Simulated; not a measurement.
# Cs2Pr2Cd2Te6, PBE: a self-consistent calculation at fixed positions

Program: an electronic-structure code (development build), plane waves with its own PAW datasets. The cell is a slab in vacuum. It was generated, and needn't be a real material.

## Input

Lengths are in Å, energies in eV and positions fractional. Keys for the starting density, mixing and convergence are left out.

```yaml
crystal:
  lattice:
    - [4.531395, 0.0, 0.0]
    - [-0.058842, -11.87771, 0.0]
    - [0.0, 0.0, 17.107372]
  atoms:
    - { symbol: Cs, position: [0.473071, 0.776437, 0.220654] }
    - { symbol: Cs, position: [0.005954, 0.236513, 0.224663] }
    - { symbol: Pr, position: [0.326178, 0.537469, 0.46543] }
    - { symbol: Pr, position: [0.381923, 0.038281, 0.466427] }
    - { symbol: Cd, position: [0.408823, 0.226661, 0.009426] }
    - { symbol: Cd, position: [0.943933, 0.7781, 0.402769] }
    - { symbol: Te, position: [0.388657, 0.276635, 0.402588] }
    - { symbol: Te, position: [0.0317, 0.748502, 0.050583] }
    - { symbol: Te, position: [0.456969, 0.458681, 0.092987] }
    - { symbol: Te, position: [0.920655, 0.955858, 0.341207] }
    - { symbol: Te, position: [0.931806, 0.539218, 0.329186] }
    - { symbol: Te, position: [0.516276, 0.05555, 0.096551] }
kpoints:
  mp_grid: { grid: [4, 2, 1], shift: [0.5, 0.0, 0.0] }
magnetization:
  spin_polarized: false
scf:
  occupations: { method: fermi_dirac }
  lower_state_search: "off"
hamiltonian:
  pseudopotentials: { kind: paw }
  xc: pbe
basis:
  ecutwfc: 420
```

## Result

- Free energy: -83598.8362 eV per cell, -6966.5697 eV per atom (its zero depends on the PAW datasets)
- Energy extrapolated to zero smearing: -83598.1032 eV per cell
- Valence electrons: 180
- k-points at the start of the run: 4
- Spin: not polarised

Electrons near each atom are the smooth valence density's integral over a sphere (radii in Å: Cs 1.40, Pr 1.40, Cd 1.40, Te 1.40). The spheres may overlap, only waves up to 11 Å⁻¹ are summed, and the values aren't ionic charges.

| Atom | Electrons |
|---|---|
| Cs 1 | 6.70 |
| Cs 2 | 6.70 |
| Pr 3 | 10.38 |
| Pr 4 | 10.39 |
| Cd 5 | 18.64 |
| Cd 6 | 18.87 |
| Te 7 | 14.12 |
| Te 8 | 13.87 |
| Te 9 | 13.89 |
| Te 10 | 14.32 |
| Te 11 | 14.09 |
| Te 12 | 14.07 |

Long-wave Fourier components of the smooth valence density, as its integral over the cell times exp(-iG·r), in electrons:

| h k l | d, Å | Re | Im |
|---|---|---|---|
| 0 0 1 | 17.107 | -5.75 | -93.5 |
| 0 1 0 | 11.878 | 4.98 | -1.13 |
| 0 1 1 | 9.757 | 8.10 | -20.6 |
| 0 1 -1 | 9.757 | -6.25 | -17.0 |
| 0 0 2 | 8.554 | 45.5 | 23.8 |
| 0 1 2 | 6.941 | -9.11 | -10.8 |
| 0 1 -2 | 6.941 | 14.0 | -12.3 |
| 0 2 0 | 5.939 | -9.24 | -4.06 |
| 0 0 3 | 5.702 | 32.4 | -73.1 |
| 0 2 1 | 5.610 | -13.9 | -9.72 |
| 0 2 -1 | 5.610 | -21.3 | -5.13 |
| 0 1 3 | 5.141 | 4.89 | -2.13 |
| 0 1 -3 | 5.141 | -3.33 | 2.14 |
| 0 2 2 | 4.878 | -23.3 | -15.9 |

This state isn't known to be the ground state.
